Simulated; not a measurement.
# ReCl2F6, r2SCAN: a self-consistent calculation at fixed positions

Program: an electronic-structure code (development build), plane waves with its own PAW datasets. The cell is a known structure type with other elements put in, at an estimated volume. It was generated, and needn't be a real material.

## Input

Lengths are in Å, energies in eV and positions fractional. Keys for the starting density, mixing and convergence are left out.

```yaml
crystal:
  lattice:
    - [3.39547563, 5.88113306, 0.0]
    - [-3.39547563, 5.88113306, 0.0]
    - [0.0, 0.0, 5.28373254]
  atoms:
    - { symbol: Re, position: [0.0, 0.0, 0.0] }
    - { symbol: Cl, position: [0.6667, 0.6666, 0.703] }
    - { symbol: Cl, position: [0.3333, 0.3334, 0.297] }
    - { symbol: F, position: [0.3126, 0.8437, 0.2324] }
    - { symbol: F, position: [0.8437, 0.3126, 0.2324] }
    - { symbol: F, position: [0.8437, 0.8437, 0.2324] }
    - { symbol: F, position: [0.1563, 0.1563, 0.7676] }
    - { symbol: F, position: [0.1563, 0.6874, 0.7676] }
    - { symbol: F, position: [0.6874, 0.1563, 0.7676] }
kpoints:
  mp_grid: { grid: [3, 3, 4], shift: [0.0, 0.0, 0.5] }
magnetization:
  spin_polarized: false
scf:
  occupations: { method: fermi_dirac, width: 0.0997 }
  lower_state_search: "off"
hamiltonian:
  pseudopotentials: { kind: paw }
  xc: r2scan
basis:
  ecutwfc: 500
```

## Result

- Free energy: -17893.7671 eV per cell, -1988.1963 eV per atom (its zero depends on the PAW datasets)
- Energy extrapolated to zero smearing: -17893.4170 eV per cell
- Valence electrons: 71
- k-points at the start of the run: 12
- Spin: not polarised

Electrons near each atom are the smooth valence density's integral over a sphere (radii in Å: Re 1.40, Cl 1.28, F 0.96). The spheres may overlap, only waves up to 11 Å⁻¹ are summed, and the values aren't ionic charges.

| Atom | Electrons |
|---|---|
| Re 1 | 12.57 |
| Cl 2 | 5.77 |
| Cl 3 | 5.77 |
| F 4 | 6.52 |
| F 5 | 6.52 |
| F 6 | 6.52 |
| F 7 | 6.52 |
| F 8 | 6.52 |
| F 9 | 6.52 |

Long-wave Fourier components of the smooth valence density, as its integral over the cell times exp(-iG·r), in electrons:

| h k l | d, Å | Re | Im |
|---|---|---|---|
| 0 1 0 | 5.881 | 15.8 | 0.00 |
| 1 0 0 | 5.881 | 15.8 | 0.00 |
| 1 1 0 | 5.881 | 15.8 | 0.00 |
| 0 0 1 | 5.284 | 12.6 | 0.00 |
| 0 1 1 | 3.930 | 13.4 | 0.00 |
| 0 1 -1 | 3.930 | 10.6 | 0.00 |
| 1 0 1 | 3.930 | 13.4 | 0.00 |
| 1 0 -1 | 3.930 | 10.6 | 0.00 |
| 1 1 1 | 3.930 | 10.6 | 0.00 |
| 1 1 -1 | 3.930 | 13.4 | 0.00 |
| 1 -1 0 | 3.396 | 5.54 | 0.00 |
| 1 2 0 | 3.396 | 5.54 | 0.00 |
| 2 1 0 | 3.396 | 5.54 | 0.00 |
| 0 2 0 | 2.941 | -11.3 | 0.00 |

This state isn't known to be the ground state.
